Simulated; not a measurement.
# Pb, r2SCAN: a self-consistent calculation at fixed positions

Program: an electronic-structure code (development build), plane waves with its own PAW datasets. The system is an isolated atom, molecule or cluster in a periodic box.

## Input

Lengths are in Å, energies in eV and positions fractional. Keys for the starting density, mixing and convergence are left out.

```yaml
crystal:
  lattice:
    - [9.183017, 0.0, 0.0]
    - [0.0, 9.586017, 0.0]
    - [0.0, 0.0, 9.380387]
  atoms:
    - { symbol: Pb, position: [0.5, 0.5, 0.5], spin: 2.0 }
kpoints:
  mp_grid: { grid: [1, 1, 1], shift: [0.0, 0.0, 0.0] }
magnetization:
  spin_polarized: true
scf:
  occupations: { method: fermi_dirac }
hamiltonian:
  pseudopotentials: { kind: paw }
  xc: r2scan
basis:
  ecutwfc: 500
```

## Result

- Free energy: -11918.0656 eV per cell, -11918.0656 eV per atom (its zero depends on the PAW datasets)
- Energy extrapolated to zero smearing: -11917.9702 eV per cell
- Valence electrons: 14
- k-points at the start of the run: 1
- Spin: collinear
- Total spin moment of the cell: about -2.0 μB

Electrons near each atom are the smooth valence density's integral over a sphere (radii in Å: Pb 1.40). The spheres may overlap, only waves up to 11 Å⁻¹ are summed, and the values aren't ionic charges. The spin moments are the program's own, from other spheres that don't overlap.

| Atom | Electrons | Spin moment, μB |
|---|---|---|
| Pb 1 | 11.86 | -1.99 |

Long-wave Fourier components of the smooth valence density, as its integral over the cell times exp(-iG·r), in electrons:

| h k l | d, Å | Re | Im |
|---|---|---|---|
| 0 1 0 | 9.586 | -13.0 | 0.00 |
| 0 0 1 | 9.380 | -12.9 | 0.00 |
| 1 0 0 | 9.183 | -12.9 | 0.00 |
| 0 1 1 | 6.705 | 12.0 | 0.00 |
| 0 1 -1 | 6.705 | 12.0 | 0.00 |
| 1 1 0 | 6.631 | 12.0 | 0.00 |
| 1 -1 0 | 6.631 | 12.0 | 0.00 |
| 1 0 1 | 6.562 | 12.0 | 0.00 |
| 1 0 -1 | 6.562 | 12.0 | 0.00 |
| 1 1 1 | 5.415 | -11.2 | 0.00 |
| 1 1 -1 | 5.415 | -11.2 | 0.00 |
| 1 -1 1 | 5.415 | -11.2 | 0.00 |
| 1 -1 -1 | 5.415 | -11.2 | 0.00 |
| 0 2 0 | 4.793 | 10.6 | 0.00 |

This state isn't known to be the ground state.
